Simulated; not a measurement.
# Rb4Br4, PBE with spin-orbit coupling: a self-consistent calculation at fixed positions

Program: an electronic-structure code (development build), plane waves with its own PAW datasets. The cell is strained, with displaced atoms. It was generated, and needn't be a real material.

## Input

Lengths are in Å, energies in eV and positions fractional. Keys for the starting density, mixing and convergence are left out.

```yaml
crystal:
  lattice:
    - [-3.355394, 0.094365, 3.358018]
    - [3.486425, -6.803619, 3.30032]
    - [3.208507, 6.71443, 3.39986]
  atoms:
    - { symbol: Rb, position: [0.988181, 0.99585, 0.999315] }
    - { symbol: Rb, position: [0.988834, 0.497089, 0.497711] }
    - { symbol: Rb, position: [0.495056, 0.002464, 0.500641] }
    - { symbol: Rb, position: [0.504639, 0.499195, 0.00391] }
    - { symbol: Br, position: [0.994074, 0.249236, 0.74765] }
    - { symbol: Br, position: [0.011978, 0.749562, 0.256] }
    - { symbol: Br, position: [0.48903, 0.249787, 0.246359] }
    - { symbol: Br, position: [0.492303, 0.740434, 0.75092] }
kpoints:
  mp_grid: { grid: [4, 3, 3], shift: [0.5, 0.0, 0.0] }
magnetization:
  noncollinear: true
  spin_orbit: true
scf:
  occupations: { method: fermi_dirac }
hamiltonian:
  pseudopotentials: { kind: paw_fr }
  xc: pbe
basis:
  ecutwfc: 420
```

## Result

- Free energy: -24219.5045 eV per cell, -3027.4381 eV per atom (its zero depends on the PAW datasets)
- Energy extrapolated to zero smearing: -24219.5045 eV per cell
- Valence electrons: 64
- k-points at the start of the run: 18
- Spin: spinor wavefunctions, with every site's spin moment under 0.01 μB

Electrons near each atom are the smooth valence density's integral over a sphere (radii in Å: Rb 1.40, Br 1.40). The spheres may overlap, only waves up to 11 Å⁻¹ are summed, and the values aren't ionic charges.

| Atom | Electrons |
|---|---|
| Rb 1 | 7.47 |
| Rb 2 | 7.47 |
| Rb 3 | 7.47 |
| Rb 4 | 7.47 |
| Br 5 | 6.12 |
| Br 6 | 6.12 |
| Br 7 | 6.12 |
| Br 8 | 6.12 |

Long-wave Fourier components of the smooth valence density, as its integral over the cell times exp(-iG·r), in electrons:

| h k l | d, Å | Re | Im |
|---|---|---|---|
| 0 1 0 | 7.824 | -0.37 | -0.11 |
| 0 0 1 | 7.687 | -0.15 | -0.22 |
| 0 1 -1 | 6.754 | -0.01 | 0.14 |
| 1 0 0 | 4.744 | -0.03 | 0.10 |
| 0 1 1 | 4.735 | 0.00 | 0.16 |
| 1 -1 0 | 4.097 | -0.14 | -0.46 |
| 0 2 -1 | 4.096 | -0.45 | 0.47 |
| 1 0 1 | 4.081 | -0.96 | 0.43 |
| 0 1 -2 | 4.037 | 0.98 | -0.17 |
| 1 1 0 | 4.018 | 0.67 | -0.15 |
| 1 0 -1 | 3.995 | 0.22 | 0.30 |
| 1 -1 1 | 3.957 | 4.80 | 0.55 |
| 0 2 0 | 3.912 | 4.83 | -0.22 |
| 0 0 2 | 3.844 | 4.87 | -0.06 |

This state isn't known to be the ground state.
